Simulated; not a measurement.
# CsHgI3, PBE: a self-consistent calculation at fixed positions

Program: an electronic-structure code (development build), plane waves with its own PAW datasets. The cell is a known structure type with other elements put in, then strained and with its atoms displaced. It was generated, and needn't be a real material.

## Input

Lengths are in Å, energies in eV and positions fractional. Keys for the starting density, mixing and convergence are left out.

```yaml
crystal:
  lattice:
    - [5.915567, 0.033232, 0.035746]
    - [0.033232, 6.116574, -0.089973]
    - [0.035746, -0.089973, 5.848613]
  atoms:
    - { symbol: Cs, position: [0.981746, 0.93566, 0.984364] }
    - { symbol: Hg, position: [0.531708, 0.5821, 0.464299] }
    - { symbol: I, position: [0.989178, 0.538511, 0.434736] }
    - { symbol: I, position: [0.475506, 0.996528, 0.503222] }
    - { symbol: I, position: [0.481097, 0.520838, 0.977322] }
kpoints:
  mp_grid: { grid: [3, 3, 3], shift: [0.0, 0.0, 0.5] }
magnetization:
  spin_polarized: false
scf:
  occupations: { method: cold, width: 0.0496 }
  lower_state_search: "off"
hamiltonian:
  pseudopotentials: { kind: paw }
  xc: pbe
basis:
  ecutwfc: 420
```

## Result

- Free energy: -42026.1543 eV per cell, -8405.2309 eV per atom (its zero depends on the PAW datasets)
- Energy extrapolated to zero smearing: -42026.1543 eV per cell
- Valence electrons: 80
- k-points at the start of the run: 14
- Spin: not polarised

Electrons near each atom are the smooth valence density's integral over a sphere (radii in Å: Cs 1.40, Hg 1.40, I 1.40). The spheres may overlap, only waves up to 11 Å⁻¹ are summed, and the values aren't ionic charges.

| Atom | Electrons |
|---|---|
| Cs 1 | 6.68 |
| Hg 2 | 18.61 |
| I 3 | 15.13 |
| I 4 | 15.17 |
| I 5 | 15.11 |

Long-wave Fourier components of the smooth valence density, as its integral over the cell times exp(-iG·r), in electrons:

| h k l | d, Å | Re | Im |
|---|---|---|---|
| 0 1 0 | 6.114 | -23.4 | 17.1 |
| 1 0 0 | 5.915 | -25.0 | 1.20 |
| 0 0 1 | 5.846 | -24.0 | -6.67 |
| 0 1 -1 | 4.291 | 1.12 | -13.9 |
| 1 1 0 | 4.276 | 3.49 | -7.90 |
| 1 -1 0 | 4.227 | 6.84 | 0.94 |
| 1 0 1 | 4.184 | 9.06 | -6.08 |
| 0 1 1 | 4.163 | 5.97 | -0.12 |
| 1 0 -1 | 4.133 | 6.53 | 0.53 |
| 1 -1 1 | 3.475 | 22.2 | 5.21 |
| 1 1 -1 | 3.471 | 27.2 | 7.00 |
| 1 1 1 | 3.431 | 24.2 | 14.6 |
| 1 -1 -1 | 3.378 | 23.0 | -0.89 |
| 0 2 0 | 3.057 | 37.9 | -15.6 |

This state isn't known to be the ground state.
